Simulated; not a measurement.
# Ca2In4P4, HSE06: a self-consistent calculation at fixed positions

Program: an electronic-structure code (development build), plane waves with its own PAW datasets. The cell is strained, with displaced atoms. It was generated, and needn't be a real material.

## Input

Lengths are in Å, energies in eV and positions fractional. Keys for the starting density, mixing and convergence are left out.

```yaml
crystal:
  lattice:
    - [2.066788, 3.620672, 0.006703]
    - [-1.890295, 3.518774, -0.061107]
    - [0.293496, -0.13595, 18.478241]
  atoms:
    - { symbol: Ca, position: [0.027248, 0.974539, 0.503629] }
    - { symbol: Ca, position: [0.971013, 0.98592, 0.000892] }
    - { symbol: In, position: [0.690833, 0.666382, 0.32766] }
    - { symbol: In, position: [0.329298, 0.284416, 0.824638] }
    - { symbol: In, position: [0.656033, 0.667762, 0.174221] }
    - { symbol: In, position: [0.330527, 0.306625, 0.657693] }
    - { symbol: P, position: [0.350702, 0.39517, 0.39066] }
    - { symbol: P, position: [0.686844, 0.66235, 0.899765] }
    - { symbol: P, position: [0.310215, 0.335027, 0.11978] }
    - { symbol: P, position: [0.686359, 0.679307, 0.609226] }
kpoints:
  mp_grid: { grid: [3, 3, 1], shift: [0, 0, 0] }
magnetization:
  spin_polarized: false
scf:
  occupations: { method: gaussian, width: 0.1451 }
hamiltonian:
  pseudopotentials: { kind: paw }
  xc: hse06
basis:
  ecutwfc: 420
```

## Result

The hybrid ran on the mesh above. Its free energy and density were then corrected to a 5×5×1 mesh, by adding the change that a PBE run showed between the two meshes.

- Free energy: -29072.0667 eV per cell, -2907.2067 eV per atom (its zero depends on the PAW datasets)
- Valence electrons: 92
- k-points at the start of the run: 5
- Spin: not polarised

Electrons near each atom are the smooth valence density's integral over a sphere (radii in Å: Ca 1.40, In 1.40, P 1.39). The spheres may overlap, only waves up to 11 Å⁻¹ are summed, and the values aren't ionic charges.

| Atom | Electrons |
|---|---|
| Ca 1 | 8.37 |
| Ca 2 | 8.33 |
| In 3 | 11.48 |
| In 4 | 11.36 |
| In 5 | 11.55 |
| In 6 | 11.62 |
| P 7 | 4.55 |
| P 8 | 4.51 |
| P 9 | 4.59 |
| P 10 | 4.76 |

Long-wave Fourier components of the smooth valence density, as the integral over the cell of the density times exp(-iG·r), in electrons:

| h k l | d, Å | Re | Im |
|---|---|---|---|
| 0 0 1 | 18.469 | -1.38 | -0.88 |
| 0 0 2 | 9.234 | -4.09 | -1.80 |
| 0 0 3 | 6.156 | -0.03 | 3.90 |
| 0 0 4 | 4.617 | -14.2 | -1.28 |
| 0 0 5 | 3.694 | 4.78 | 0.48 |
| 1 1 0 | 3.566 | -13.9 | 0.04 |
| 1 0 0 | 3.534 | -8.24 | 0.47 |
| 1 1 -1 | 3.512 | 17.5 | 2.67 |
| 1 1 1 | 3.491 | -18.2 | -3.31 |
| 1 0 1 | 3.485 | 20.7 | 2.71 |
| 1 0 -1 | 3.457 | -20.4 | 1.98 |
| 0 1 0 | 3.384 | -6.21 | 0.78 |
| 0 1 -1 | 3.351 | -20.4 | -4.34 |
| 1 1 -2 | 3.345 | 21.6 | 3.54 |

This state isn't known to be the ground state.
